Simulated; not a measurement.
# Zr2As2Te8, a composed functional: a self-consistent calculation at fixed positions

Program: an electronic-structure code (development build), plane waves with its own PAW datasets. The cell is a known structure type with other elements put in, at an estimated volume. It was generated, and needn't be a real material.

## Input

Lengths are in Å, energies in eV and positions fractional. Keys for the starting density, mixing and convergence are left out.

```yaml
crystal:
  lattice:
    - [4.020452, 0.0, 0.0]
    - [2.010226, -8.046967, 0.0]
    - [0.0, 0.0, -11.109134]
  atoms:
    - { symbol: Zr, position: [0.34835, 0.3033, 0.22667] }
    - { symbol: Zr, position: [0.65165, 0.6967, 0.72667] }
    - { symbol: As, position: [0.22779, 0.54442, 0.03623] }
    - { symbol: As, position: [0.77221, 0.45558, 0.53623] }
    - { symbol: Te, position: [0.98455, 0.0309, 0.2558] }
    - { symbol: Te, position: [0.01545, 0.9691, 0.7558] }
    - { symbol: Te, position: [0.89999, 0.20002, 0.03921] }
    - { symbol: Te, position: [0.10001, 0.79998, 0.53921] }
    - { symbol: Te, position: [0.72096, 0.55808, 0.30311] }
    - { symbol: Te, position: [0.27904, 0.44192, 0.80311] }
    - { symbol: Te, position: [0.38129, 0.23742, 0.49998] }
    - { symbol: Te, position: [0.61871, 0.76258, 0.99998] }
kpoints:
  mp_grid: { grid: [5, 3, 2], shift: [0.5, 0.0, 0.5] }
magnetization:
  spin_polarized: false
scf:
  occupations: { method: fermi_dirac }
  lower_state_search: "off"
hamiltonian:
  pseudopotentials: { kind: paw }
  xc: { exchange: r2scan, correlation: pbe }
basis:
  ecutwfc: 500
```

## Result

- Free energy: -74078.1772 eV per cell, -6173.1814 eV per atom (its zero depends on the PAW datasets)
- Energy extrapolated to zero smearing: -74078.0793 eV per cell
- Valence electrons: 182
- k-points at the start of the run: 8
- Spin: not polarised

Electrons near each atom are the smooth valence density's integral over a sphere (radii in Å: Zr 1.40, As 1.40, Te 1.40). The spheres may overlap, only waves up to 11 Å⁻¹ are summed, and the values aren't ionic charges.

| Atom | Electrons |
|---|---|
| Zr 1 | 9.88 |
| Zr 2 | 9.88 |
| As 3 | 13.96 |
| As 4 | 13.96 |
| Te 5 | 14.11 |
| Te 6 | 14.11 |
| Te 7 | 14.11 |
| Te 8 | 14.11 |
| Te 9 | 14.12 |
| Te 10 | 14.12 |
| Te 11 | 14.06 |
| Te 12 | 14.06 |

Long-wave Fourier components of the smooth valence density, as its integral over the cell times exp(-iG·r), in electrons:

| h k l | d, Å | Re | Im |
|---|---|---|---|
| 0 1 0 | 8.047 | -21.2 | 0.00 |
| 0 1 1 | 6.517 | -19.4 | 3.47 |
| 0 1 -1 | 6.517 | 19.4 | 3.47 |
| 0 0 2 | 5.555 | 7.81 | -11.0 |
| 0 1 2 | 4.571 | -13.2 | -4.22 |
| 0 1 -2 | 4.571 | -13.2 | 4.22 |
| 0 2 0 | 4.024 | 4.85 | 0.00 |
| 1 0 0 | 3.901 | 14.5 | 0.00 |
| 1 1 0 | 3.901 | 14.5 | 0.00 |
| 0 2 1 | 3.783 | -19.3 | -14.4 |
| 0 2 -1 | 3.783 | 19.3 | -14.4 |
| 1 0 1 | 3.680 | 9.02 | -3.23 |
| 1 0 -1 | 3.680 | -9.02 | -3.23 |
| 1 1 1 | 3.680 | -9.02 | 3.23 |

This state isn't known to be the ground state.
